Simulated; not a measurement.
# F6CsBr, r2SCAN: a self-consistent calculation at fixed positions

Program: an electronic-structure code (development build), plane waves with its own PAW datasets. The cell is disordered. It was generated, and needn't be a real material.

## Input

Lengths are in Å, energies in eV and positions fractional. Keys for the starting density, mixing and convergence are left out.

```yaml
crystal:
  lattice:
    - [5.354739, 0.766545, -0.568846]
    - [0.409165, 5.115105, -0.429004]
    - [0.384636, 0.347718, 5.308661]
  atoms:
    - { symbol: F, position: [0.303671, 0.402482, 0.813308] }
    - { symbol: F, position: [0.33348, 0.527583, 0.477725] }
    - { symbol: F, position: [0.161601, 0.285041, 0.331028] }
    - { symbol: F, position: [0.032258, 0.067694, 0.104164] }
    - { symbol: F, position: [0.169093, 0.684141, 0.117271] }
    - { symbol: F, position: [0.495473, 0.727037, 0.154475] }
    - { symbol: Cs, position: [0.780859, 0.795646, 0.660383] }
    - { symbol: Br, position: [0.558687, 0.266762, 0.163476] }
kpoints:
  mp_grid: { grid: [4, 4, 4], shift: [0.0, 0.5, 0.5] }
magnetization:
  spin_polarized: false
scf:
  occupations: { method: fermi_dirac }
  lower_state_search: "off"
hamiltonian:
  pseudopotentials: { kind: paw }
  xc: r2scan
basis:
  ecutwfc: 500
```

## Result

- Free energy: -13321.5545 eV per cell, -1665.1943 eV per atom (its zero depends on the PAW datasets)
- Energy extrapolated to zero smearing: -13321.3924 eV per cell
- Valence electrons: 58
- k-points at the start of the run: 32
- Spin: not polarised

Electrons near each atom are the smooth valence density's integral over a sphere (radii in Å: F 0.96, Cs 1.40, Br 1.40). The spheres may overlap, only waves up to 11 Å⁻¹ are summed, and the values aren't ionic charges.

| Atom | Electrons |
|---|---|
| F 1 | 6.49 |
| F 2 | 6.50 |
| F 3 | 6.46 |
| F 4 | 6.45 |
| F 5 | 6.48 |
| F 6 | 6.53 |
| Cs 7 | 6.67 |
| Br 8 | 5.64 |

Long-wave Fourier components of the smooth valence density, as its integral over the cell times exp(-iG·r), in electrons:

| h k l | d, Å | Re | Im |
|---|---|---|---|
| 0 0 1 | 5.332 | 5.96 | -13.3 |
| 1 0 0 | 5.296 | -2.49 | -16.6 |
| 0 1 0 | 5.015 | -9.44 | 1.55 |
| 1 1 0 | 4.140 | 3.71 | 9.67 |
| 1 0 -1 | 3.799 | 8.43 | -0.06 |
| 1 0 1 | 3.718 | -4.68 | -2.12 |
| 0 1 -1 | 3.666 | 6.78 | 4.04 |
| 0 1 1 | 3.640 | 4.53 | -0.38 |
| 1 1 -1 | 3.307 | 16.2 | 3.87 |
| 1 -1 0 | 3.288 | 13.7 | 16.0 |
| 1 1 1 | 3.235 | -1.26 | -9.99 |
| 1 -1 -1 | 2.810 | -6.60 | -6.37 |
| 1 -1 1 | 2.788 | 0.35 | -0.02 |
| 0 0 2 | 2.666 | -3.23 | -8.88 |

This state isn't known to be the ground state.
